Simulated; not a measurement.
# ZnP2K4, a composed functional: a self-consistent calculation at fixed positions

Program: an electronic-structure code (development build), plane waves with its own PAW datasets. The cell matches entry 7222947 of the Crystallography Open Database, at 1.042 times its volume per atom.

## Input

Lengths are in Å, energies in eV and positions fractional. Keys for the starting density, mixing and convergence are left out.

```yaml
crystal:
  lattice:
    - [5.74312, 0.0, 0.0]
    - [-2.87156, 4.97369, 0.0]
    - [0.0, -3.31579, 8.821865]
  atoms:
    - { symbol: Zn, position: [0.0, 0.0, 0.0] }
    - { symbol: P, position: [0.0845, 0.169, 0.2535] }
    - { symbol: P, position: [0.9155, 0.831, 0.7465] }
    - { symbol: K, position: [0.3894, 0.7788, 0.1682] }
    - { symbol: K, position: [0.6106, 0.2212, 0.8318] }
    - { symbol: K, position: [0.2086, 0.4172, 0.6258] }
    - { symbol: K, position: [0.7914, 0.5828, 0.3742] }
kpoints:
  mp_grid: { grid: [2, 3, 1], shift: [0, 0, 0] }
magnetization:
  spin_polarized: false
scf:
  occupations: { method: fermi_dirac }
hamiltonian:
  pseudopotentials: { kind: paw }
  xc:
    exchange: pbe
    correlation: pbe
    exx: { coeff: 0.13, omega: 0.192 }
basis:
  ecutwfc: 420
```

## Result

The hybrid ran on the mesh above. Its free energy and density were then corrected to a 4×4×2 mesh, by adding the change that a PBE run showed between the two meshes.

- Free energy: -10986.7428 eV per cell, -1569.5347 eV per atom (its zero depends on the PAW datasets)
- Valence electrons: 58
- k-points at the start of the run: 4
- Spin: not polarised

Electrons near each atom are the smooth valence density's integral over a sphere (radii in Å: Zn 1.40, P 1.39, K 1.40). The spheres may overlap, only waves up to 11 Å⁻¹ are summed, and the values aren't ionic charges.

| Atom | Electrons |
|---|---|
| Zn 1 | 11.40 |
| P 2 | 4.38 |
| P 3 | 4.38 |
| K 4 | 7.84 |
| K 5 | 7.84 |
| K 6 | 7.82 |
| K 7 | 7.82 |

Long-wave Fourier components of the smooth valence density, as its integral over the cell times exp(-iG·r), in electrons:

| h k l | d, Å | Re | Im |
|---|---|---|---|
| 0 0 1 | 8.822 | 7.73 | 0.00 |
| 0 1 -1 | 4.888 | 9.72 | 0.00 |
| 1 0 0 | 4.888 | 9.72 | 0.00 |
| 1 -1 0 | 4.888 | 9.72 | 0.00 |
| 0 1 0 | 4.656 | 4.31 | 0.00 |
| 1 0 -1 | 4.656 | 4.32 | 0.00 |
| 1 -1 1 | 4.656 | 4.31 | 0.00 |
| 0 0 2 | 4.411 | -4.05 | 0.00 |
| 1 0 1 | 3.976 | 1.07 | 0.00 |
| 1 -1 -1 | 3.976 | 1.07 | 0.00 |
| 0 1 -2 | 3.976 | 1.07 | 0.00 |
| 0 1 1 | 3.625 | 27.0 | 0.00 |
| 1 0 -2 | 3.625 | 27.0 | 0.00 |
| 1 -1 2 | 3.625 | 27.0 | 0.00 |

This state isn't known to be the ground state.
